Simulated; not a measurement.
# Y2Ge2K2S8, r2SCAN: a self-consistent calculation at fixed positions

Program: an electronic-structure code (development build), plane waves with its own PAW datasets. The cell is strained, with displaced atoms. It was generated, and needn't be a real material.

## Input

Lengths are in Å, energies in eV and positions fractional. Keys for the starting density, mixing and convergence are left out.

```yaml
crystal:
  lattice:
    - [6.594667, -0.051749, 0.060892]
    - [-0.053464, 6.707471, -0.15322]
    - [-2.662965, -0.167389, 8.027366]
  atoms:
    - { symbol: "Y", position: [0.227332, 0.484895, 0.557523] }
    - { symbol: "Y", position: [0.778894, 0.972917, 0.466512] }
    - { symbol: Ge, position: [0.784742, 0.522597, 0.691885] }
    - { symbol: Ge, position: [0.23135, 0.017417, 0.310115] }
    - { symbol: K, position: [0.262039, 0.494568, 0.062521] }
    - { symbol: K, position: [0.74707, 0.017537, 0.943822] }
    - { symbol: S, position: [0.579465, 0.519209, 0.830248] }
    - { symbol: S, position: [0.431185, 0.039115, 0.177129] }
    - { symbol: S, position: [0.996791, 0.766135, 0.705534] }
    - { symbol: S, position: [0.968662, 0.267728, 0.292647] }
    - { symbol: S, position: [0.973837, 0.257079, 0.709385] }
    - { symbol: S, position: [0.011071, 0.758968, 0.292113] }
    - { symbol: S, position: [0.568907, 0.591389, 0.413032] }
    - { symbol: S, position: [0.468588, 0.07392, 0.605618] }
kpoints:
  mp_grid: { grid: [3, 3, 3], shift: [0.5, 0.5, 0.5] }
magnetization:
  spin_polarized: false
scf:
  occupations: { method: cold, width: 0.0386 }
  lower_state_search: "off"
hamiltonian:
  pseudopotentials: { kind: paw }
  xc: r2scan
basis:
  ecutwfc: 500
```

## Result

- Free energy: -26675.3067 eV per cell, -1905.3790 eV per atom (its zero depends on the PAW datasets)
- Energy extrapolated to zero smearing: -26675.3067 eV per cell
- Valence electrons: 116
- k-points at the start of the run: 14
- Spin: not polarised

Electrons near each atom are the smooth valence density's integral over a sphere (radii in Å: Y 1.40, Ge 1.40, K 1.40, S 1.32). The spheres may overlap, only waves up to 11 Å⁻¹ are summed, and the values aren't ionic charges.

| Atom | Electrons |
|---|---|
| Y 1 | 8.69 |
| Y 2 | 8.83 |
| Ge 3 | 13.67 |
| Ge 4 | 13.40 |
| K 5 | 7.81 |
| K 6 | 7.83 |
| S 7 | 5.55 |
| S 8 | 5.59 |
| S 9 | 5.57 |
| S 10 | 5.34 |
| S 11 | 5.48 |
| S 12 | 5.40 |
| S 13 | 5.34 |
| S 14 | 5.31 |

Long-wave Fourier components of the smooth valence density, as the integral over the cell of the density times exp(-iG·r), in electrons:

| h k l | d, Å | Re | Im |
|---|---|---|---|
| 0 0 1 | 8.045 | -22.4 | 1.49 |
| 0 1 0 | 6.702 | 0.14 | -0.18 |
| 1 0 0 | 6.276 | 7.58 | 2.83 |
| 1 0 -1 | 5.904 | 19.5 | -2.13 |
| 0 1 -1 | 5.270 | 0.31 | 21.9 |
| 0 1 1 | 5.036 | -1.47 | -26.6 |
| 1 -1 0 | 4.650 | 3.63 | -1.51 |
| 1 1 0 | 4.515 | -5.56 | -0.17 |
| 1 1 -1 | 4.444 | 6.85 | 8.29 |
| 1 -1 -1 | 4.417 | -3.10 | 7.79 |
| 1 0 1 | 4.344 | -28.9 | -0.13 |
| 0 0 2 | 4.023 | -10.8 | -1.97 |
| 1 0 -2 | 3.988 | -7.12 | 1.09 |
| 1 -1 1 | 3.723 | -2.54 | 4.95 |

This state isn't known to be the ground state.
